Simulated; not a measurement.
# SnHgK2Se4, a composed functional: a self-consistent calculation at fixed positions

Program: an electronic-structure code (development build), plane waves with its own PAW datasets. The cell is a known structure type with other elements put in, at an estimated volume, with no exact symmetry. It was generated, and needn't be a real material.

## Input

Lengths are in Å, energies in eV and positions fractional. Keys for the starting density, mixing and convergence are left out.

```yaml
crystal:
  lattice:
    - [-4.14171307, 3.91471779, 3.56810411]
    - [3.98353158, -3.89396582, 3.36037537]
    - [4.2600531, 4.01230585, -3.54401318]
  atoms:
    - { symbol: Sn, position: [0.514522, 0.524811, 0.030771] }
    - { symbol: Hg, position: [0.028043, 0.0187, 0.017866] }
    - { symbol: K, position: [0.472127, 0.997505, 0.49875] }
    - { symbol: K, position: [0.010905, 0.475129, 0.493302] }
    - { symbol: Se, position: [0.539347, 0.559187, 0.649484] }
    - { symbol: Se, position: [0.439013, 0.068235, 0.005694] }
    - { symbol: Se, position: [0.933479, 0.917692, 0.327539] }
    - { symbol: Se, position: [0.109084, 0.448921, 0.99033] }
kpoints:
  mp_grid: { grid: [4, 4, 3], shift: [0.5, 0.5, 0.5] }
magnetization:
  spin_polarized: false
scf:
  occupations: { method: fermi_dirac }
  lower_state_search: "off"
hamiltonian:
  pseudopotentials: { kind: paw }
  xc: { exchange: b88, correlation: vwn5 }
basis:
  ecutwfc: 420
```

## Result

- Free energy: -45259.5117 eV per cell, -5657.4390 eV per atom (its zero depends on the PAW datasets)
- Energy extrapolated to zero smearing: -45259.5116 eV per cell
- Valence electrons: 116
- k-points at the start of the run: 24
- Spin: not polarised

Electrons near each atom are the smooth valence density's integral over a sphere (radii in Å: Sn 1.40, Hg 1.40, K 1.40, Se 1.40). The spheres may overlap, only waves up to 11 Å⁻¹ are summed, and the values aren't ionic charges.

| Atom | Electrons |
|---|---|
| Sn 1 | 12.32 |
| Hg 2 | 18.63 |
| K 3 | 7.85 |
| K 4 | 7.87 |
| Se 5 | 15.01 |
| Se 6 | 15.00 |
| Se 7 | 15.17 |
| Se 8 | 15.12 |

Long-wave Fourier components of the smooth valence density, as its integral over the cell times exp(-iG·r), in electrons:

| h k l | d, Å | Re | Im |
|---|---|---|---|
| 0 0 1 | 5.796 | 27.4 | -5.20 |
| 1 -1 0 | 5.628 | 25.3 | 2.23 |
| 1 0 -1 | 5.421 | 2.88 | 2.18 |
| 1 0 0 | 5.232 | 2.52 | -8.66 |
| 0 1 -1 | 5.196 | 5.07 | 6.32 |
| 0 1 0 | 5.185 | 4.27 | 0.54 |
| 1 -1 -1 | 4.117 | 11.5 | 4.85 |
| 1 -1 1 | 3.962 | 4.50 | -3.79 |
| 1 1 -1 | 3.462 | -12.1 | 1.37 |
| 1 0 -2 | 3.314 | 1.36 | -40.2 |
| 2 -1 -1 | 3.259 | 10.2 | 32.0 |
| 0 1 -2 | 3.220 | 2.63 | -30.1 |
| 0 1 1 | 3.213 | 7.57 | -31.0 |
| 1 0 1 | 3.185 | 6.36 | -32.7 |

This state isn't known to be the ground state.
